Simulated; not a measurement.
# Cu2Sc2O4, PBE +U with spin-orbit coupling: a self-consistent calculation at fixed positions

Program: an electronic-structure code (development build), plane waves with its own PAW datasets. The cell matches entry 4000162 of the Crystallography Open Database, at 1.040 times its volume per atom.

## Input

Lengths are in Å, energies in eV and positions fractional. Keys for the starting density, mixing and convergence are left out.

```yaml
crystal:
  lattice:
    - [3.26022364, 0.0, 0.0]
    - [-1.63011182, 2.82343351, 0.0]
    - [0.0, 0.0, 11.55392787]
  atoms:
    - { symbol: Cu, position: [0.3333, 0.6667, 0.25], spin: 1, spin_axis: [0.0, 0.0, 1.0] }
    - { symbol: Cu, position: [0.6666, 0.3333, 0.75], spin: 1, spin_axis: [0.0, 0.0, 1.0] }
    - { symbol: Sc, position: [0.0, 0.0, 0.0] }
    - { symbol: Sc, position: [0.0, 0.0, 0.5] }
    - { symbol: O, position: [0.3333, 0.6667, 0.08953] }
    - { symbol: O, position: [0.6666, 0.3333, 0.58953] }
    - { symbol: O, position: [0.3333, 0.6667, 0.41047] }
    - { symbol: O, position: [0.6667, 0.3334, 0.91047] }
kpoints:
  mp_grid: { grid: [6, 6, 2], shift: [0.0, 0.0, 0.0] }
magnetization:
  noncollinear: true
  spin_orbit: true
scf:
  occupations: { method: fermi_dirac }
hamiltonian:
  pseudopotentials: { kind: paw_fr }
  xc: pbe
  hubbard:
    projectors: all-electron-ortho-atomic
    sites: [{ species: Cu, l: d, u_eff: 1.99 }]
basis:
  ecutwfc: 420
```

## Result

- Free energy: -19801.0275 eV per cell, -2475.1284 eV per atom (its zero depends on the PAW datasets)
- Energy extrapolated to zero smearing: -19801.0275 eV per cell
- Valence electrons: 84
- k-points at the start of the run: 72
- Spin: spinor wavefunctions, with every site's spin moment under 0.01 μB

Electrons near each atom are the smooth valence density's integral over a sphere (radii in Å: Cu 1.40, Sc 1.40, O 0.95). The spheres may overlap, only waves up to 11 Å⁻¹ are summed, and the values aren't ionic charges.

| Atom | Electrons |
|---|---|
| Cu 1 | 18.91 |
| Cu 2 | 18.91 |
| Sc 3 | 9.86 |
| Sc 4 | 9.86 |
| O 5 | 5.74 |
| O 6 | 5.74 |
| O 7 | 5.74 |
| O 8 | 5.74 |

Eigenvalues of the Hubbard occupation matrices (spin and orbital together):

- Cu 1 3d: 0.86 0.87 0.99 0.99 0.99 0.99 1.00 1.00 1.00 1.00
- Cu 2 3d: 0.86 0.87 0.99 0.99 0.99 0.99 1.00 1.00 1.00 1.00

Long-wave Fourier components of the smooth valence density, as its integral over the cell times exp(-iG·r), in electrons:

| h k l | d, Å | Re | Im |
|---|---|---|---|
| 0 0 2 | 5.777 | -7.13 | 0.00 |
| 0 0 4 | 2.889 | 29.9 | 0.00 |
| 1 0 0 | 2.823 | -10.9 | -0.01 |
| 1 -1 0 | 2.823 | -10.9 | -0.01 |
| 0 1 0 | 2.823 | -10.9 | 0.00 |
| 1 0 1 | 2.743 | -31.9 | -0.01 |
| 1 0 -1 | 2.743 | 31.9 | 0.01 |
| 1 -1 1 | 2.743 | 31.9 | 0.01 |
| 1 -1 -1 | 2.743 | -31.9 | -0.01 |
| 0 1 1 | 2.743 | 31.9 | 0.00 |
| 0 1 -1 | 2.743 | -31.9 | 0.00 |
| 1 0 2 | 2.537 | 20.7 | 0.01 |
| 1 0 -2 | 2.537 | 20.7 | 0.00 |
| 1 -1 2 | 2.537 | 20.7 | 0.00 |

This state isn't known to be the ground state.
